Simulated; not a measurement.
# La2O6Mn2, a composed functional: a self-consistent calculation at fixed positions

Program: an electronic-structure code (development build), plane waves with its own PAW datasets. The cell is strained, with displaced atoms. It was generated, and needn't be a real material.

## Input

Lengths are in Å, energies in eV and positions fractional. Keys for the starting density, mixing and convergence are left out.

```yaml
crystal:
  lattice:
    - [2.733873, 1.607346, 4.456843]
    - [-2.838866, 1.555002, 4.540792]
    - [-0.097827, -2.991247, 4.437486]
  atoms:
    - { symbol: La, position: [0.242926, 0.210491, 0.315327] }
    - { symbol: La, position: [0.774189, 0.668307, 0.746446] }
    - { symbol: O, position: [0.708909, 0.794928, 0.241213] }
    - { symbol: O, position: [0.279949, 0.715205, 0.768711] }
    - { symbol: O, position: [0.795372, 0.259094, 0.698343] }
    - { symbol: O, position: [0.354383, 0.122863, 0.733572] }
    - { symbol: O, position: [0.759786, 0.288566, 0.203382] }
    - { symbol: O, position: [0.205219, 0.757811, 0.272723] }
    - { symbol: Mn, position: [0.962831, 0.972317, 0.054307] }
    - { symbol: Mn, position: [0.464551, 0.501688, 0.510933] }
kpoints:
  mp_grid: { grid: [4, 4, 4], shift: [0.5, 0.0, 0.0] }
magnetization:
  spin_polarized: false
scf:
  occupations: { method: fermi_dirac, width: 0.1046 }
  lower_state_search: "off"
hamiltonian:
  pseudopotentials: { kind: paw }
  xc: { exchange: { slater: 0.17, b88: 0.83 }, correlation: pbesol }
basis:
  ecutwfc: 420
```

## Result

- Free energy: -23675.7400 eV per cell, -2367.5740 eV per atom (its zero depends on the PAW datasets)
- Energy extrapolated to zero smearing: -23675.5572 eV per cell
- Valence electrons: 88
- k-points at the start of the run: 32
- Spin: not polarised

Electrons near each atom are the smooth valence density's integral over a sphere (radii in Å: La 1.40, O 0.95, Mn 1.40). The spheres may overlap, only waves up to 11 Å⁻¹ are summed, and the values aren't ionic charges.

| Atom | Electrons |
|---|---|
| La 1 | 8.31 |
| La 2 | 8.40 |
| O 3 | 5.80 |
| O 4 | 5.70 |
| O 5 | 5.73 |
| O 6 | 5.66 |
| O 7 | 5.73 |
| O 8 | 5.78 |
| Mn 9 | 16.31 |
| Mn 10 | 15.44 |

Long-wave Fourier components of the smooth valence density, as its integral over the cell times exp(-iG·r), in electrons:

| h k l | d, Å | Re | Im |
|---|---|---|---|
| 0 1 0 | 4.505 | 0.98 | 3.01 |
| 1 0 0 | 4.502 | -1.07 | 1.09 |
| 1 1 1 | 4.476 | 5.51 | -0.39 |
| 0 0 1 | 4.292 | -3.98 | -2.63 |
| 0 1 1 | 3.927 | 20.4 | -2.50 |
| 1 1 0 | 3.826 | 20.9 | 0.92 |
| 1 0 1 | 3.789 | 21.0 | 0.94 |
| 1 2 1 | 2.787 | 19.0 | 4.65 |
| 1 -1 0 | 2.785 | 13.5 | -1.56 |
| 2 1 1 | 2.735 | 17.6 | 5.71 |
| 1 0 -1 | 2.696 | 15.6 | 12.0 |
| 1 1 2 | 2.672 | 16.4 | -1.82 |
| 0 1 -1 | 2.651 | 15.6 | 7.89 |
| 0 2 1 | 2.398 | 11.2 | 5.98 |

This state isn't known to be the ground state.
